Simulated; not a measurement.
# Sb8P6, a composed functional: a self-consistent calculation at fixed positions

Program: an electronic-structure code (development build), plane waves with its own PAW datasets. The cell is a slab in vacuum. It was generated, and needn't be a real material.

## Input

Lengths are in Å, energies in eV and positions fractional. Keys for the starting density, mixing and convergence are left out.

```yaml
crystal:
  lattice:
    - [3.832008, 0.0, 0.0]
    - [-2.526648, -25.520364, 0.0]
    - [0.0, 0.0, 20.05438726]
  atoms:
    - { symbol: Sb, position: [0.074066, 0.037355, 0.54240034] }
    - { symbol: Sb, position: [0.513658, 0.954333, 0.48470063] }
    - { symbol: Sb, position: [0.074651, 0.096745, 0.43340138] }
    - { symbol: Sb, position: [0.987192, 0.901165, 0.42384741] }
    - { symbol: Sb, position: [0.168637, 0.243042, 0.55526156] }
    - { symbol: Sb, position: [0.408833, 0.750031, 0.47197255] }
    - { symbol: Sb, position: [0.742329, 0.389367, 0.5066958] }
    - { symbol: Sb, position: [0.870479, 0.608439, 0.51827782] }
    - { symbol: P, position: [0.631311, 0.183658, 0.4962363] }
    - { symbol: P, position: [0.93416, 0.810075, 0.52872775] }
    - { symbol: P, position: [0.189711, 0.317007, 0.44299874] }
    - { symbol: P, position: [0.382806, 0.678872, 0.5761526] }
    - { symbol: P, position: [0.249398, 0.444997, 0.56622053] }
    - { symbol: P, position: [0.304591, 0.547237, 0.45995653] }
kpoints:
  mp_grid: { grid: [5, 1, 1], shift: [0.0, 0.5, 0.0] }
magnetization:
  spin_polarized: false
scf:
  occupations: { method: methfessel_paxton, width: 0.0399 }
  lower_state_search: "off"
hamiltonian:
  pseudopotentials: { kind: paw }
  xc: { exchange: r2scan, correlation: pbesol }
efield:
  axis: 3
  dipole_correction: true
basis:
  ecutwfc: 500
```

## Result

- Free energy: -56623.4505 eV per cell, -4044.5322 eV per atom (its zero depends on the PAW datasets)
- Energy extrapolated to zero smearing: -56623.4494 eV per cell
- Valence electrons: 150
- k-points at the start of the run: 3
- Spin: not polarised

Electrons near each atom are the smooth valence density's integral over a sphere (radii in Å: Sb 1.40, P 1.39). The spheres may overlap, only waves up to 11 Å⁻¹ are summed, and the values aren't ionic charges.

| Atom | Electrons |
|---|---|
| Sb 1 | 13.00 |
| Sb 2 | 13.19 |
| Sb 3 | 12.90 |
| Sb 4 | 13.09 |
| Sb 5 | 12.85 |
| Sb 6 | 12.92 |
| Sb 7 | 12.88 |
| Sb 8 | 12.87 |
| P 9 | 4.14 |
| P 10 | 4.10 |
| P 11 | 3.94 |
| P 12 | 4.04 |
| P 13 | 4.06 |
| P 14 | 3.99 |

Long-wave Fourier components of the smooth valence density, as its integral over the cell times exp(-iG·r), in electrons:

| h k l | d, Å | Re | Im |
|---|---|---|---|
| 0 1 0 | 25.520 | 21.0 | 0.57 |
| 0 0 1 | 20.054 | -141 | -3.51 |
| 0 1 1 | 15.768 | -13.6 | -11.0 |
| 0 1 -1 | 15.768 | -23.9 | 9.35 |
| 0 2 0 | 12.760 | 6.24 | 0.23 |
| 0 2 1 | 10.766 | -0.96 | -4.25 |
| 0 2 -1 | 10.766 | -11.0 | 3.92 |
| 0 0 2 | 10.027 | 117 | 5.69 |
| 0 1 2 | 9.333 | 3.06 | 19.0 |
| 0 1 -2 | 9.333 | 22.3 | -15.8 |
| 0 3 0 | 8.507 | 18.5 | 1.04 |
| 0 2 2 | 7.884 | -3.46 | 6.86 |
| 0 2 -2 | 7.884 | 13.9 | -6.69 |
| 0 3 1 | 7.831 | -18.5 | 4.50 |

This state isn't known to be the ground state.
